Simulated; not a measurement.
# Ge2Eu4, a composed functional: a self-consistent calculation at fixed positions

Program: an electronic-structure code (development build), plane waves with its own PAW datasets. The cell is a known structure type with other elements put in, then strained and with its atoms displaced. It was generated, and needn't be a real material.

## Input

Lengths are in Å, energies in eV and positions fractional. Keys for the starting density, mixing and convergence are left out.

```yaml
crystal:
  lattice:
    - [2.923386, 5.093402, 0.002153]
    - [-2.943452, 5.104987, 0.005401]
    - [-0.004229, 0.005679, 7.660204]
  atoms:
    - { symbol: Ge, position: [0.312587, 0.33977, 0.23002] }
    - { symbol: Ge, position: [0.680336, 0.658073, 0.804691] }
    - { symbol: Eu, position: [0.928469, 0.097783, 0.029249] }
    - { symbol: Eu, position: [0.93994, 0.054439, 0.510992] }
    - { symbol: Eu, position: [0.374379, 0.266674, 0.793194] }
    - { symbol: Eu, position: [0.722753, 0.650302, 0.261992] }
kpoints:
  mp_grid: { grid: [4, 4, 3], shift: [0.5, 0.0, 0.5] }
magnetization:
  spin_polarized: false
scf:
  occupations: { method: gaussian, width: 0.2605 }
  lower_state_search: standard
hamiltonian:
  pseudopotentials: { kind: paw }
  xc: { exchange: r2scan, correlation: pbesol }
basis:
  ecutwfc: 500
```

## Result

- Free energy: -43752.9598 eV per cell, -7292.1600 eV per atom (its zero depends on the PAW datasets)
- Energy extrapolated to zero smearing: -43752.6692 eV per cell
- Valence electrons: 96
- k-points at the start of the run: 24
- Spin: not polarised

Electrons near each atom are the smooth valence density's integral over a sphere (radii in Å: Ge 1.40, Eu 1.40). The spheres may overlap, only waves up to 11 Å⁻¹ are summed, and the values aren't ionic charges.

| Atom | Electrons |
|---|---|
| Ge 1 | 12.69 |
| Ge 2 | 12.68 |
| Eu 3 | 14.68 |
| Eu 4 | 14.65 |
| Eu 5 | 14.66 |
| Eu 6 | 14.68 |

Long-wave Fourier components of the smooth valence density, as its integral over the cell times exp(-iG·r), in electrons:

| h k l | d, Å | Re | Im |
|---|---|---|---|
| 0 0 1 | 7.660 | 8.86 | -2.92 |
| 1 1 0 | 5.099 | -4.76 | -1.33 |
| 0 1 0 | 5.094 | 1.06 | -14.9 |
| 1 0 0 | 5.077 | 2.94 | 14.3 |
| 1 1 1 | 4.248 | -4.27 | -0.78 |
| 0 1 1 | 4.245 | -2.63 | 0.31 |
| 1 1 -1 | 4.242 | -4.99 | -1.90 |
| 0 1 -1 | 4.239 | -6.11 | -9.96 |
| 1 0 -1 | 4.232 | -5.49 | 7.46 |
| 1 0 1 | 4.231 | -4.27 | -8.04 |
| 0 0 2 | 3.830 | -18.6 | 6.28 |
| 1 1 2 | 3.065 | 43.9 | -12.9 |
| 0 1 2 | 3.064 | 26.4 | -13.9 |
| 1 1 -2 | 3.060 | 36.3 | 8.85 |

This state isn't known to be the ground state.
